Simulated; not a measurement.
# NdBaFe2O5, PBE +U: a self-consistent calculation at fixed positions

Program: an electronic-structure code (development build), plane waves with its own PAW datasets. The cell is strained, with displaced atoms. It was generated, and needn't be a real material.

## Input

Lengths are in Å, energies in eV and positions fractional. Keys for the starting density, mixing and convergence are left out.

```yaml
crystal:
  lattice:
    - [3.861895, -0.014917, -0.028442]
    - [-0.014874, 3.970001, 0.00085]
    - [-0.054804, 0.001642, 7.45068]
  atoms:
    - { symbol: Nd, position: [0.981458, 0.035151, 0.516631], spin: 3.0 }
    - { symbol: Ba, position: [0.001602, 0.979257, 0.027497] }
    - { symbol: Fe, position: [0.473248, 0.505682, 0.227731], spin: -4.0 }
    - { symbol: Fe, position: [0.440193, 0.565504, 0.762147], spin: 4.0 }
    - { symbol: O, position: [0.530757, 0.500453, 0.988366] }
    - { symbol: O, position: [0.482073, 0.040162, 0.285943] }
    - { symbol: O, position: [0.4642, 0.967937, 0.703848] }
    - { symbol: O, position: [0.022622, 0.559348, 0.317935] }
    - { symbol: O, position: [0.998088, 0.489887, 0.695043] }
kpoints:
  mp_grid: { grid: [5, 5, 3], shift: [0.5, 0.0, 0.0] }
magnetization:
  spin_polarized: true
scf:
  occupations: { method: fermi_dirac }
hamiltonian:
  pseudopotentials: { kind: paw }
  xc: pbe
  hubbard:
    projectors: all-electron-ortho-atomic
    sites:
      - { species: Fe, l: d, u_eff: 6.42 }
      - { species: Nd, l: f, u_eff: 5.82 }
basis:
  ecutwfc: 420
```

## Result

- Free energy: -25077.1611 eV per cell, -2786.3512 eV per atom (its zero depends on the PAW datasets)
- Energy extrapolated to zero smearing: -25077.1443 eV per cell
- Valence electrons: 86
- k-points at the start of the run: 38
- Spin: collinear
- Total spin moment of the cell: about 4.0 μB

Electrons near each atom are the smooth valence density's integral over a sphere (radii in Å: Nd 1.40, Ba 1.40, Fe 1.40, O 0.95). The spheres may overlap, only waves up to 11 Å⁻¹ are summed, and the values aren't ionic charges. The spin moments are the program's own, from other spheres that don't overlap.

| Atom | Electrons | Spin moment, μB |
|---|---|---|
| Nd 1 | 11.57 | 2.86 |
| Ba 2 | 7.48 | 0.00 |
| Fe 3 | 16.41 | -3.03 |
| Fe 4 | 17.22 | 3.35 |
| O 5 | 5.88 | 0.11 |
| O 6 | 5.72 | -0.01 |
| O 7 | 5.87 | 0.18 |
| O 8 | 5.73 | -0.04 |
| O 9 | 5.80 | 0.17 |

Long-wave Fourier components of the smooth valence density, as the integral over the cell of the density times exp(-iG·r), in electrons:

| h k l | d, Å | Re | Im |
|---|---|---|---|
| 0 0 1 | 7.450 | -2.27 | 0.30 |
| 0 1 0 | 3.970 | -15.9 | 5.66 |
| 1 0 0 | 3.861 | -15.6 | -7.23 |
| 0 0 2 | 3.725 | -22.9 | -4.11 |
| 0 1 1 | 3.504 | -13.9 | 2.28 |
| 0 1 -1 | 3.503 | -5.28 | 1.85 |
| 1 0 -1 | 3.449 | -13.9 | -0.72 |
| 1 0 1 | 3.408 | -9.84 | 0.87 |
| 1 -1 0 | 2.779 | 14.0 | 8.15 |
| 1 1 0 | 2.758 | 18.0 | 0.55 |
| 0 1 2 | 2.717 | 21.4 | -8.00 |
| 0 1 -2 | 2.716 | 23.5 | -3.96 |
| 1 0 -2 | 2.701 | 24.9 | 8.94 |
| 1 0 2 | 2.661 | 24.9 | 8.06 |

A later search on this cell and these settings reached a lower state, so the state above isn't the ground state. An open f shell has many self-consistent states, and a run often ends in a higher one.
